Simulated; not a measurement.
# K2SiF6, a composed functional: a self-consistent calculation at fixed positions

Program: an electronic-structure code (development build), plane waves with its own PAW datasets. The cell matches entry 9011292 of the Crystallography Open Database, at 0.989 times its volume per atom.

## Input

Lengths are in Å, energies in eV and positions fractional. Keys for the starting density, mixing and convergence are left out.

```yaml
crystal:
  lattice:
    - [0.0, 4.05559718, 4.05559718]
    - [4.05559718, 0.0, 4.05559718]
    - [4.05559718, 4.05559718, 0.0]
  atoms:
    - { symbol: K, position: [0.25, 0.25, 0.25] }
    - { symbol: K, position: [0.75, 0.75, 0.75] }
    - { symbol: Si, position: [0.0, 0.0, 0.0] }
    - { symbol: F, position: [0.794, 0.206, 0.206] }
    - { symbol: F, position: [0.206, 0.794, 0.206] }
    - { symbol: F, position: [0.206, 0.794, 0.794] }
    - { symbol: F, position: [0.794, 0.206, 0.794] }
    - { symbol: F, position: [0.206, 0.206, 0.794] }
    - { symbol: F, position: [0.794, 0.794, 0.206] }
kpoints:
  mp_grid: { grid: [4, 4, 4], shift: [0.0, 0.0, 0.0] }
magnetization:
  spin_polarized: false
scf:
  occupations: { method: fermi_dirac, width: 0.0137 }
  lower_state_search: "off"
hamiltonian:
  pseudopotentials: { kind: paw }
  xc:
    exchange: { pbe: { weight: 1.0, kappa: 0.664, mu: 0.1497 } }
    correlation: lda
basis:
  ecutwfc: 420
```

## Result

- Free energy: -8591.7455 eV per cell, -954.6384 eV per atom (its zero depends on the PAW datasets)
- Energy extrapolated to zero smearing: -8591.7455 eV per cell
- Valence electrons: 64
- k-points at the start of the run: 8
- Spin: not polarised

Electrons near each atom are the smooth valence density's integral over a sphere (radii in Å: K 1.40, Si 1.40, F 0.96). The spheres may overlap, only waves up to 11 Å⁻¹ are summed, and the values aren't ionic charges.

| Atom | Electrons |
|---|---|
| K 1 | 7.82 |
| K 2 | 7.82 |
| Si 3 | 8.62 |
| F 4 | 6.83 |
| F 5 | 6.83 |
| F 6 | 6.83 |
| F 7 | 6.83 |
| F 8 | 6.83 |
| F 9 | 6.83 |

Long-wave Fourier components of the smooth valence density, as its integral over the cell times exp(-iG·r), in electrons:

| h k l | d, Å | Re | Im |
|---|---|---|---|
| 0 0 1 | 4.683 | 12.5 | 0.00 |
| 0 1 0 | 4.683 | 12.5 | 0.00 |
| 1 0 0 | 4.683 | 12.5 | 0.00 |
| 1 1 1 | 4.683 | 12.5 | 0.00 |
| 0 1 1 | 4.056 | 3.37 | 0.00 |
| 1 0 1 | 4.056 | 3.37 | 0.00 |
| 1 1 0 | 4.056 | 3.37 | 0.00 |
| 0 1 -1 | 2.868 | 2.91 | 0.00 |
| 1 0 -1 | 2.868 | 2.91 | 0.00 |
| 1 1 2 | 2.868 | 2.91 | 0.00 |
| 1 2 1 | 2.868 | 2.91 | 0.00 |
| 1 -1 0 | 2.868 | 2.91 | 0.00 |
| 2 1 1 | 2.868 | 2.91 | 0.00 |
| 0 1 2 | 2.446 | -1.46 | 0.00 |

This state isn't known to be the ground state.
